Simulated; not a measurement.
# Co2Cl4H2, r2SCAN: a self-consistent calculation at fixed positions

Program: an electronic-structure code (development build), plane waves with its own PAW datasets. The cell is a known structure type with other elements put in, at an estimated volume. It was generated, and needn't be a real material.

## Input

Lengths are in Å, energies in eV and positions fractional. Keys for the starting density, mixing and convergence are left out.

```yaml
crystal:
  lattice:
    - [1.93348, 3.348891, 0.0]
    - [-1.93348, 1.116301, 5.820948]
    - [3.86696, -2.23259, 5.820948]
  atoms:
    - { symbol: Co, position: [0.0, 0.0, 0.0], spin: 3.0 }
    - { symbol: Co, position: [0.5, 0.5, 0.5], spin: 3.0 }
    - { symbol: Cl, position: [0.0, 0.2, 0.6] }
    - { symbol: Cl, position: [0.5, 0.7, 0.1] }
    - { symbol: Cl, position: [0.0, 0.8182, 0.4091] }
    - { symbol: Cl, position: [0.5, 0.3182, 0.9091] }
    - { symbol: H, position: [0.0, 0.9736, 0.4868] }
    - { symbol: H, position: [0.5, 0.4736, 0.9868] }
kpoints:
  mp_grid: { grid: [5, 4, 3], shift: [0.5, 0.0, 0.5] }
magnetization:
  spin_polarized: true
  magnetic_field: 28.81
scf:
  occupations: { method: methfessel_paxton, width: 0.0565 }
hamiltonian:
  pseudopotentials: { kind: paw }
  xc: r2scan
basis:
  ecutwfc: 500
```

## Result

- Free energy: -14632.1450 eV per cell, -1829.0181 eV per atom (its zero depends on the PAW datasets)
- Energy extrapolated to zero smearing: -14632.1450 eV per cell
- Valence electrons: 64
- k-points at the start of the run: 21
- Spin: collinear
- Total spin moment of the cell: about 4.0 μB

Electrons near each atom are the smooth valence density's integral over a sphere (radii in Å: Co 1.39, Cl 1.28, H 0.66). The spheres may overlap, only waves up to 11 Å⁻¹ are summed, and the values aren't ionic charges. The spin moments are the program's own, from other spheres that don't overlap.

| Atom | Electrons | Spin moment, μB |
|---|---|---|
| Co 1 | 16.12 | 1.89 |
| Co 2 | 16.12 | 1.89 |
| Cl 3 | 6.27 | 0.04 |
| Cl 4 | 6.27 | 0.04 |
| Cl 5 | 6.38 | 0.01 |
| Cl 6 | 6.38 | 0.01 |
| H 7 | 0.69 | 0.00 |
| H 8 | 0.69 | 0.00 |

Long-wave Fourier components of the smooth valence density, as its integral over the cell times exp(-iG·r), in electrons:

| h k l | d, Å | Re | Im |
|---|---|---|---|
| 0 1 1 | 5.821 | 34.6 | -0.64 |
| 1 0 -1 | 3.289 | 12.3 | -0.38 |
| 1 0 1 | 3.289 | 12.3 | 0.38 |
| 0 1 -1 | 3.289 | 12.3 | 0.38 |
| 1 1 0 | 3.127 | 32.1 | -0.26 |
| 1 -1 0 | 3.127 | 32.1 | 0.26 |
| 0 0 2 | 3.127 | 32.1 | -0.26 |
| 0 2 2 | 2.910 | 13.8 | 2.61 |
| 1 1 2 | 2.657 | 16.3 | 1.34 |
| 1 -1 -2 | 2.657 | 16.3 | -1.34 |
| 0 2 0 | 2.657 | 16.3 | 1.34 |
| 1 2 1 | 2.417 | 30.8 | -1.81 |
| 1 -2 -1 | 2.417 | 30.8 | 1.81 |
| 0 1 3 | 2.417 | 30.8 | -1.81 |

This state isn't known to be the ground state.
